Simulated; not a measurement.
# Cl8Os2, PBE: a self-consistent calculation at fixed positions

Program: an electronic-structure code (development build), plane waves with its own PAW datasets. The cell is strained, with displaced atoms. It was generated, and needn't be a real material.

## Input

Lengths are in Å, energies in eV and positions fractional. Keys for the starting density, mixing and convergence are left out.

```yaml
crystal:
  lattice:
    - [4.033888, 4.376453, -0.077399]
    - [3.85326, -4.13825, -3.516534]
    - [-3.668036, 4.094233, -3.258792]
  atoms:
    - { symbol: Cl, position: [0.199486, 0.159721, 0.334807] }
    - { symbol: Cl, position: [0.209518, 0.669614, 0.849215] }
    - { symbol: Cl, position: [0.801589, 0.346065, 0.158603] }
    - { symbol: Cl, position: [0.818515, 0.833815, 0.644167] }
    - { symbol: Os, position: [0.003307, 0.006069, 0.985816] }
    - { symbol: Os, position: [0.993859, 0.484712, 0.48774] }
    - { symbol: Cl, position: [0.288723, 0.619071, 0.35519] }
    - { symbol: Cl, position: [0.286427, 0.142722, 0.863108] }
    - { symbol: Cl, position: [0.717641, 0.858696, 0.146335] }
    - { symbol: Cl, position: [0.720791, 0.363541, 0.650439] }
kpoints:
  mp_grid: { grid: [3, 3, 3], shift: [0.0, 0.0, 0.0] }
magnetization:
  spin_polarized: false
scf:
  occupations: { method: fermi_dirac }
  lower_state_search: "off"
hamiltonian:
  pseudopotentials: { kind: paw }
  xc: pbe
basis:
  ecutwfc: 420
```

## Result

- Free energy: -31407.5498 eV per cell, -3140.7550 eV per atom (its zero depends on the PAW datasets)
- Energy extrapolated to zero smearing: -31407.3647 eV per cell
- Valence electrons: 88
- k-points at the start of the run: 14
- Spin: not polarised

Electrons near each atom are the smooth valence density's integral over a sphere (radii in Å: Cl 1.28, Os 1.40). The spheres may overlap, only waves up to 11 Å⁻¹ are summed, and the values aren't ionic charges.

| Atom | Electrons |
|---|---|
| Cl 1 | 6.35 |
| Cl 2 | 6.26 |
| Cl 3 | 6.36 |
| Cl 4 | 6.35 |
| Os 5 | 15.16 |
| Os 6 | 15.24 |
| Cl 7 | 6.30 |
| Cl 8 | 6.36 |
| Cl 9 | 6.22 |
| Cl 10 | 6.32 |

Long-wave Fourier components of the smooth valence density, as its integral over the cell times exp(-iG·r), in electrons:

| h k l | d, Å | Re | Im |
|---|---|---|---|
| 1 0 0 | 5.928 | 29.6 | -0.03 |
| 0 1 0 | 5.908 | -0.77 | -1.78 |
| 0 0 1 | 5.657 | 0.35 | -0.56 |
| 0 1 -1 | 5.550 | 31.3 | -1.86 |
| 1 0 1 | 4.244 | -0.47 | -1.13 |
| 1 -1 1 | 4.239 | 28.7 | 0.25 |
| 1 -1 0 | 4.225 | 0.88 | 0.47 |
| 1 1 0 | 4.145 | 0.19 | -2.17 |
| 1 0 -1 | 3.957 | -0.59 | -1.61 |
| 1 1 -1 | 3.887 | 22.8 | -2.95 |
| 0 1 1 | 3.384 | 19.7 | 2.20 |
| 0 2 -1 | 3.315 | -0.68 | -1.73 |
| 0 1 -2 | 3.182 | -0.26 | -0.45 |
| 1 1 1 | 2.978 | 11.8 | 2.36 |

This state isn't known to be the ground state.
